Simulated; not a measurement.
# Sn3NiNa, PBE: a self-consistent calculation at fixed positions

Program: an electronic-structure code (development build), plane waves with its own PAW datasets. The cell is disordered. It was generated, and needn't be a real material.

## Input

Lengths are in Å, energies in eV and positions fractional. Keys for the starting density, mixing and convergence are left out.

```yaml
crystal:
  lattice:
    - [5.117736, 0.670139, 0.440691]
    - [-0.508244, 4.511213, 1.078409]
    - [-0.877454, -0.291701, 4.943905]
  atoms:
    - { symbol: Sn, position: [0.920388, 0.287056, 0.693088] }
    - { symbol: Sn, position: [0.075538, 0.421066, 0.175082] }
    - { symbol: Sn, position: [0.320157, 0.853762, 0.679161] }
    - { symbol: Ni, position: [0.555058, 0.435455, 0.08908] }
    - { symbol: Na, position: [0.775394, 0.878763, 0.346138] }
kpoints:
  mp_grid: { grid: [4, 4, 4], shift: [0.0, 0.0, 0.0] }
magnetization:
  spin_polarized: false
scf:
  occupations: { method: fermi_dirac }
  lower_state_search: "off"
hamiltonian:
  pseudopotentials: { kind: paw }
  xc: pbe
basis:
  ecutwfc: 420
```

## Result

- Free energy: -25396.9850 eV per cell, -5079.3970 eV per atom (its zero depends on the PAW datasets)
- Energy extrapolated to zero smearing: -25396.9439 eV per cell
- Valence electrons: 69
- k-points at the start of the run: 36
- Spin: not polarised

Electrons near each atom are the smooth valence density's integral over a sphere (radii in Å: Sn 1.40, Ni 1.38, Na 1.40). The spheres may overlap, only waves up to 11 Å⁻¹ are summed, and the values aren't ionic charges.

| Atom | Electrons |
|---|---|
| Sn 1 | 12.34 |
| Sn 2 | 12.40 |
| Sn 3 | 12.17 |
| Ni 4 | 17.37 |
| Na 5 | 8.47 |

Long-wave Fourier components of the smooth valence density, as its integral over the cell times exp(-iG·r), in electrons:

| h k l | d, Å | Re | Im |
|---|---|---|---|
| 1 0 0 | 5.148 | 1.07 | 3.31 |
| 0 0 1 | 4.910 | 5.59 | -4.44 |
| 0 1 0 | 4.574 | -14.4 | -7.99 |
| 1 0 -1 | 3.756 | -18.0 | -2.74 |
| 0 1 1 | 3.728 | -21.3 | 3.83 |
| 1 1 0 | 3.520 | 8.04 | -10.6 |
| 1 0 1 | 3.380 | -1.77 | 3.46 |
| 1 -1 0 | 3.327 | -3.56 | 6.44 |
| 1 -1 -1 | 3.069 | 8.62 | 9.47 |
| 0 1 -1 | 3.063 | -17.3 | -21.0 |
| 1 1 1 | 2.972 | 26.0 | 11.7 |
| 1 1 -1 | 2.761 | -9.94 | -4.82 |
| 2 0 0 | 2.574 | 7.20 | -0.38 |
| 1 -1 1 | 2.520 | 7.78 | -23.5 |

This state isn't known to be the ground state.
